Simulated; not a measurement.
# Pr2Ag4Si4CrF6Mg, PBE: a self-consistent calculation at fixed positions

Program: an electronic-structure code (development build), plane waves with its own PAW datasets. The cell is a stack of two films. It was generated, and needn't be a real material.

## Input

Lengths are in Å, energies in eV and positions fractional. Keys for the starting density, mixing and convergence are left out.

```yaml
crystal:
  lattice:
    - [4.750601, -0.022273, -0.008621]
    - [-2.400055, 5.248718, 0.038707]
    - [-0.023738, 0.085213, 12.944221]
  atoms:
    - { symbol: Pr, position: [0.784024, 0.20651, 0.038409] }
    - { symbol: Pr, position: [0.907707, 0.450255, 0.346432] }
    - { symbol: Ag, position: [0.608018, 0.872724, 0.269485] }
    - { symbol: Ag, position: [0.758195, 0.169341, 0.575412] }
    - { symbol: Ag, position: [0.053493, 0.754335, 0.112214] }
    - { symbol: Ag, position: [0.189186, 0.017639, 0.422091] }
    - { symbol: Si, position: [0.440736, 0.528965, 0.156347] }
    - { symbol: Si, position: [0.592304, 0.806415, 0.465829] }
    - { symbol: Si, position: [0.22354, 0.11341, 0.23092] }
    - { symbol: Si, position: [0.371912, 0.387156, 0.539085] }
    - { symbol: Cr, position: [0.632885, 0.744359, 0.665308] }
    - { symbol: F, position: [0.370497, 0.415551, 0.747199] }
    - { symbol: F, position: [0.194978, 0.249441, 0.936736] }
    - { symbol: F, position: [0.722385, 0.294014, 0.877879] }
    - { symbol: F, position: [0.229428, 0.733213, 0.905049] }
    - { symbol: F, position: [0.427432, 0.931134, 0.704183] }
    - { symbol: F, position: [0.90321, 0.879609, 0.773998] }
    - { symbol: Mg, position: [0.287135, 0.063041, 0.824935] }
kpoints:
  mp_grid: { grid: [4, 4, 2], shift: [0.0, 0.5, 0.5] }
magnetization:
  spin_polarized: false
scf:
  occupations: { method: fermi_dirac }
  lower_state_search: "off"
hamiltonian:
  pseudopotentials: { kind: paw }
  xc: pbe
basis:
  ecutwfc: 420
```

## Result

- Free energy: -56930.0547 eV per cell, -3162.7808 eV per atom (its zero depends on the PAW datasets)
- Energy extrapolated to zero smearing: -56929.4525 eV per cell
- Valence electrons: 184
- k-points at the start of the run: 16
- Spin: not polarised

Electrons near each atom are the smooth valence density's integral over a sphere (radii in Å: Pr 1.40, Ag 1.40, Si 1.40, Cr 1.40, F 0.96, Mg 1.40). The spheres may overlap, only waves up to 11 Å⁻¹ are summed, and the values aren't ionic charges.

| Atom | Electrons |
|---|---|
| Pr 1 | 10.36 |
| Pr 2 | 10.35 |
| Ag 3 | 18.28 |
| Ag 4 | 18.19 |
| Ag 5 | 18.12 |
| Ag 6 | 18.23 |
| Si 7 | 3.39 |
| Si 8 | 3.48 |
| Si 9 | 3.42 |
| Si 10 | 3.34 |
| Cr 11 | 13.89 |
| F 12 | 6.66 |
| F 13 | 6.71 |
| F 14 | 6.71 |
| F 15 | 6.63 |
| F 16 | 6.76 |
| F 17 | 6.77 |
| Mg 18 | 9.95 |

Long-wave Fourier components of the smooth valence density, as its integral over the cell times exp(-iG·r), in electrons:

| h k l | d, Å | Re | Im |
|---|---|---|---|
| 0 0 1 | 12.943 | -7.20 | 1.83 |
| 0 0 2 | 6.472 | -10.1 | 1.10 |
| 0 1 0 | 5.237 | 37.6 | 5.82 |
| 0 1 1 | 4.877 | 0.96 | 5.00 |
| 0 1 -1 | 4.833 | -28.9 | 4.75 |
| 1 -1 0 | 4.342 | -11.1 | -1.75 |
| 0 0 3 | 4.314 | 3.37 | -4.62 |
| 1 0 0 | 4.311 | 0.43 | 5.40 |
| 1 -1 -1 | 4.127 | -3.07 | -22.3 |
| 1 -1 1 | 4.106 | -10.6 | -2.70 |
| 0 1 2 | 4.097 | 14.5 | -24.0 |
| 1 0 1 | 4.093 | 14.9 | -30.0 |
| 1 0 -1 | 4.088 | 12.4 | 2.62 |
| 0 1 -2 | 4.045 | -19.3 | -34.7 |

This state isn't known to be the ground state.
